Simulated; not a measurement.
# C2H6, CAM-B3LYP: a self-consistent calculation at fixed positions

Program: an electronic-structure code (development build), plane waves with its own PAW datasets. The system is an isolated atom, molecule or cluster in a periodic box.

## Input

Lengths are in Å, energies in eV and positions fractional. Keys for the starting density, mixing and convergence are left out.

```yaml
crystal:
  lattice:
    - [12.318205, 0.0, 0.0]
    - [0.0, 12.068688, 0.0]
    - [0.0, 0.0, 11.581758]
  atoms:
    - { symbol: C, position: [0.448448963, 0.4820763, 0.499217117] }
    - { symbol: C, position: [0.5475724, 0.54548061, 0.513516083] }
    - { symbol: H, position: [0.565808269, 0.593013853, 0.434299809] }
    - { symbol: H, position: [0.536595426, 0.605314241, 0.588720541] }
    - { symbol: H, position: [0.613308999, 0.494232576, 0.530573235] }
    - { symbol: H, position: [0.386691001, 0.506953479, 0.564961441] }
    - { symbol: H, position: [0.461020996, 0.394685759, 0.512888568] }
    - { symbol: H, position: [0.411393186, 0.50036546, 0.411279459] }
kpoints:
  mp_grid: { grid: [1, 1, 1], shift: [0, 0, 0] }
magnetization:
  spin_polarized: false
scf:
  occupations: { method: fermi_dirac }
hamiltonian:
  pseudopotentials: { kind: paw }
  xc: cam_b3lyp
basis:
  ecutwfc: 420
```

## Result

- Free energy: -600.4504 eV per cell, -75.0563 eV per atom (its zero depends on the PAW datasets)
- Valence electrons: 14
- k-points at the start of the run: 1
- Spin: not polarised

Electrons near each atom are the smooth valence density's integral over a sphere (radii in Å: C 1.06, H 0.66). The spheres may overlap, only waves up to 11 Å⁻¹ are summed, and the values aren't ionic charges.

| Atom | Electrons |
|---|---|
| C 1 | 4.68 |
| C 2 | 4.74 |
| H 3 | 0.87 |
| H 4 | 0.83 |
| H 5 | 0.95 |
| H 6 | 0.85 |
| H 7 | 0.90 |
| H 8 | 0.83 |

Long-wave Fourier components of the smooth valence density, as its integral over the cell times exp(-iG·r), in electrons:

| h k l | d, Å | Re | Im |
|---|---|---|---|
| 1 0 0 | 12.318 | -12.5 | -0.23 |
| 0 1 0 | 12.069 | -12.8 | 1.20 |
| 0 0 1 | 11.582 | -13.1 | 0.56 |
| 1 1 0 | 8.621 | 10.5 | -0.78 |
| 1 -1 0 | 8.621 | 12.3 | 1.42 |
| 1 0 1 | 8.438 | 11.5 | -0.31 |
| 1 0 -1 | 8.438 | 11.8 | 0.68 |
| 0 1 1 | 8.356 | 11.8 | -1.52 |
| 0 1 -1 | 8.356 | 12.1 | -0.56 |
| 1 1 1 | 6.915 | -9.47 | 1.08 |
| 1 1 -1 | 6.915 | -10.2 | 0.29 |
| 1 -1 1 | 6.915 | -11.5 | -0.78 |
| 1 -1 -1 | 6.915 | -11.5 | -1.63 |
| 2 0 0 | 6.159 | 8.58 | 0.31 |

This state isn't known to be the ground state.
